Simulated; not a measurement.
# H2Gd2S4, PBE: a self-consistent calculation at fixed positions

Program: an electronic-structure code (development build), plane waves with its own PAW datasets. The cell is a known structure type with other elements put in, at an estimated volume. It was generated, and needn't be a real material.

## Input

Lengths are in Å, energies in eV and positions fractional. Keys for the starting density, mixing and convergence are left out.

```yaml
crystal:
  lattice:
    - [0.0, -1.84659992, 3.0541793]
    - [0.91771388, -3.44902507, 0.0]
    - [13.88010973, 0.0, 0.0]
  atoms:
    - { symbol: H, position: [0.0, 0.0, 0.0] }
    - { symbol: H, position: [0.0, 0.0, 0.5] }
    - { symbol: Gd, position: [0.5, 0.0, 0.25] }
    - { symbol: Gd, position: [0.5, 0.0, 0.75] }
    - { symbol: S, position: [0.264, 0.472, 0.396] }
    - { symbol: S, position: [0.264, 0.472, 0.896] }
    - { symbol: S, position: [0.736, 0.528, 0.104] }
    - { symbol: S, position: [0.736, 0.528, 0.604] }
kpoints:
  mp_grid: { grid: [6, 6, 2], shift: [0.0, 0.0, 0.0] }
magnetization:
  spin_polarized: true
scf:
  occupations: { method: fermi_dirac, width: 0.0663 }
hamiltonian:
  pseudopotentials: { kind: paw }
  xc: pbe
total_charge: -1
basis:
  ecutwfc: 420
```

## Result

- Free energy: -22298.8579 eV per cell, -2787.3572 eV per atom (its zero depends on the PAW datasets)
- Energy extrapolated to zero smearing: -22298.8363 eV per cell
- Valence electrons: 63
- k-points at the start of the run: 26
- Spin: collinear
- Total spin moment of the cell: about 14.9 μB

Electrons near each atom are the smooth valence density's integral over a sphere (radii in Å: H 0.66, Gd 1.40, S 1.32). The spheres may overlap, only waves up to 11 Å⁻¹ are summed, and the values aren't ionic charges. The spin moments are the program's own, from other spheres that don't overlap.

| Atom | Electrons | Spin moment, μB |
|---|---|---|
| H 1 | 0.41 | 0.28 |
| H 2 | 0.41 | 0.28 |
| Gd 3 | 15.83 | 6.99 |
| Gd 4 | 15.83 | 6.99 |
| S 5 | 5.30 | -0.04 |
| S 6 | 5.30 | -0.04 |
| S 7 | 5.30 | -0.04 |
| S 8 | 5.30 | -0.04 |

Long-wave Fourier components of the smooth valence density, as its integral over the cell times exp(-iG·r), in electrons:

| h k l | d, Å | Re | Im |
|---|---|---|---|
| 0 0 2 | 6.627 | -24.1 | 0.00 |
| 0 0 4 | 3.313 | 12.7 | 0.00 |
| 0 1 2 | 3.054 | -20.9 | 0.00 |
| 1 0 0 | 3.054 | -20.9 | 0.00 |
| 1 1 0 | 3.054 | -20.9 | 0.00 |
| 0 1 0 | 2.951 | 11.5 | 0.00 |
| 1 0 -2 | 2.951 | 11.5 | 0.00 |
| 1 1 2 | 2.951 | 11.5 | 0.00 |
| 0 1 4 | 2.625 | 27.0 | 0.00 |
| 1 1 -2 | 2.625 | 27.0 | 0.00 |
| 1 0 2 | 2.625 | 27.0 | 0.00 |
| 0 1 -2 | 2.440 | -18.8 | 0.00 |
| 1 0 -4 | 2.440 | -18.8 | 0.00 |
| 1 1 4 | 2.440 | -18.8 | 0.00 |

This state isn't known to be the ground state.
